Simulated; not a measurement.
# As2ZnCuO8, PBE: a self-consistent calculation at fixed positions

Program: an electronic-structure code (development build), plane waves with its own PAW datasets. The cell is a crystal's, with a point defect. It was generated, and needn't be a real material.

## Input

Lengths are in Å, energies in eV and positions fractional. Keys for the starting density, mixing and convergence are left out.

```yaml
crystal:
  lattice:
    - [5.188081, 0.008914, 0.017561]
    - [0.399605, 6.774327, 0.008355]
    - [-2.019402, -1.738973, 4.698348]
  atoms:
    - { symbol: As, position: [0.871606, 0.259687, 0.109182] }
    - { symbol: As, position: [0.148084, 0.742415, 0.868383] }
    - { symbol: Zn, position: [0.742627, 0.852194, 0.279182] }
    - { symbol: Cu, position: [0.524946, 0.480521, 0.514244] }
    - { symbol: O, position: [0.644521, 0.143407, 0.783375] }
    - { symbol: O, position: [0.387745, 0.86434, 0.215908] }
    - { symbol: O, position: [0.151499, 0.313082, 0.120259] }
    - { symbol: O, position: [0.828096, 0.668757, 0.8893] }
    - { symbol: O, position: [0.748189, 0.505354, 0.272251] }
    - { symbol: O, position: [0.275726, 0.494982, 0.693694] }
    - { symbol: O, position: [0.90633, 0.11166, 0.300801] }
    - { symbol: O, position: [0.074998, 0.86656, 0.652561] }
kpoints:
  mp_grid: { grid: [4, 3, 4], shift: [0.5, 0.5, 0.0] }
magnetization:
  spin_polarized: false
scf:
  occupations: { method: fermi_dirac }
  lower_state_search: "off"
hamiltonian:
  pseudopotentials: { kind: paw }
  xc: pbe
basis:
  ecutwfc: 420
```

## Result

- Free energy: -24183.3131 eV per cell, -2015.2761 eV per atom (its zero depends on the PAW datasets)
- Energy extrapolated to zero smearing: -24183.1580 eV per cell
- Valence electrons: 109
- k-points at the start of the run: 24
- Spin: not polarised

Electrons near each atom are the smooth valence density's integral over a sphere (radii in Å: As 1.40, Zn 1.40, Cu 1.40, O 0.95). The spheres may overlap, only waves up to 11 Å⁻¹ are summed, and the values aren't ionic charges.

| Atom | Electrons |
|---|---|
| As 1 | 17.75 |
| As 2 | 16.19 |
| Zn 3 | 11.88 |
| Cu 4 | 18.44 |
| O 5 | 5.63 |
| O 6 | 5.74 |
| O 7 | 5.96 |
| O 8 | 5.61 |
| O 9 | 5.60 |
| O 10 | 5.58 |
| O 11 | 5.79 |
| O 12 | 5.82 |

Long-wave Fourier components of the smooth valence density, as its integral over the cell times exp(-iG·r), in electrons:

| h k l | d, Å | Re | Im |
|---|---|---|---|
| 0 1 0 | 6.357 | -13.2 | 6.46 |
| 1 0 0 | 4.803 | 5.42 | 13.2 |
| 0 0 1 | 4.707 | 2.11 | -8.26 |
| 0 1 -1 | 4.622 | 24.3 | 6.49 |
| 1 0 -1 | 4.248 | 2.77 | -0.22 |
| 1 1 -1 | 4.014 | 13.4 | -16.7 |
| 1 -1 0 | 3.981 | 3.78 | 3.35 |
| 1 1 0 | 3.699 | 25.2 | 3.24 |
| 0 1 1 | 3.280 | -0.59 | -8.94 |
| 0 2 -1 | 3.195 | -49.4 | -7.99 |
| 1 -1 -1 | 3.191 | -45.7 | 10.9 |
| 0 2 0 | 3.179 | -6.16 | 11.5 |
| 1 2 -1 | 2.908 | 16.3 | -4.21 |
| 1 -1 1 | 2.908 | -7.28 | -1.43 |

This state isn't known to be the ground state.
